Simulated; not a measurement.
# F10K4Sb2, PBE: a self-consistent calculation at fixed positions

Program: an electronic-structure code (development build), plane waves with its own PAW datasets. The cell is a slab in vacuum. It was generated, and needn't be a real material.

## Input

Lengths are in Å, energies in eV and positions fractional. Keys for the starting density, mixing and convergence are left out.

```yaml
crystal:
  lattice:
    - [6.507343, 0.0, 0.0]
    - [-0.159699, -7.383831, 0.0]
    - [0.0, 0.0, 19.76546852]
  atoms:
    - { symbol: F, position: [0.026216, 0.831663, 0.40246849] }
    - { symbol: F, position: [0.516585, 0.384436, 0.49613221] }
    - { symbol: F, position: [0.949566, 0.543002, 0.6218679] }
    - { symbol: F, position: [0.454933, 0.023643, 0.56076652] }
    - { symbol: F, position: [0.959209, 0.382284, 0.4995409] }
    - { symbol: F, position: [0.465154, 0.830296, 0.40436002] }
    - { symbol: F, position: [0.00735, 0.020813, 0.5607476] }
    - { symbol: F, position: [0.494538, 0.532524, 0.62189258] }
    - { symbol: K, position: [0.73547, 0.975881, 0.47100432] }
    - { symbol: K, position: [0.242924, 0.246433, 0.42764245] }
    - { symbol: K, position: [0.737055, 0.521798, 0.37968465] }
    - { symbol: K, position: [0.231032, 0.695586, 0.52210671] }
    - { symbol: Sb, position: [0.727094, 0.425197, 0.56695284] }
    - { symbol: Sb, position: [0.235852, 0.123336, 0.61420143] }
    - { symbol: F, position: [0.728369, 0.677555, 0.52222519] }
    - { symbol: F, position: [0.24717, 0.539745, 0.37810742] }
kpoints:
  mp_grid: { grid: [3, 3, 1], shift: [0.5, 0.0, 0.0] }
magnetization:
  spin_polarized: false
scf:
  occupations: { method: fermi_dirac }
hamiltonian:
  pseudopotentials: { kind: paw }
  xc: pbe
basis:
  ecutwfc: 420
```

## Result

- Free energy: -27209.5226 eV per cell, -1700.5952 eV per atom (its zero depends on the PAW datasets)
- Energy extrapolated to zero smearing: -27209.3410 eV per cell
- Valence electrons: 136
- k-points at the start of the run: 5
- Spin: not polarised

Electrons near each atom are the smooth valence density's integral over a sphere (radii in Å: F 0.96, K 1.40, Sb 1.40). The spheres may overlap, only waves up to 11 Å⁻¹ are summed, and the values aren't ionic charges.

| Atom | Electrons |
|---|---|
| F 1 | 6.57 |
| F 2 | 6.75 |
| F 3 | 6.70 |
| F 4 | 6.71 |
| F 5 | 6.72 |
| F 6 | 6.58 |
| F 7 | 6.70 |
| F 8 | 6.69 |
| K 9 | 7.91 |
| K 10 | 7.88 |
| K 11 | 7.78 |
| K 12 | 7.80 |
| Sb 13 | 13.43 |
| Sb 14 | 13.11 |
| F 15 | 6.71 |
| F 16 | 6.57 |

Long-wave Fourier components of the smooth valence density, as the integral over the cell of the density times exp(-iG·r), in electrons:

| h k l | d, Å | Re | Im |
|---|---|---|---|
| 0 0 1 | 19.765 | -117 | 8.16 |
| 0 0 2 | 9.883 | 68.6 | -13.4 |
| 0 1 0 | 7.384 | -17.9 | -0.86 |
| 0 1 1 | 6.917 | 24.2 | 2.10 |
| 0 1 -1 | 6.917 | 2.96 | 0.32 |
| 0 0 3 | 6.588 | -15.2 | 14.9 |
| 1 0 0 | 6.506 | -1.73 | -0.84 |
| 1 0 1 | 6.180 | 1.20 | -1.69 |
| 1 0 -1 | 6.180 | 2.21 | -2.06 |
| 0 1 2 | 5.915 | -19.5 | -2.14 |
| 0 1 -2 | 5.915 | 12.0 | -1.85 |
| 1 0 2 | 5.434 | 0.87 | 8.17 |
| 1 0 -2 | 5.434 | -4.09 | 8.55 |
| 0 0 4 | 4.941 | -20.6 | -13.6 |

This state isn't known to be the ground state.
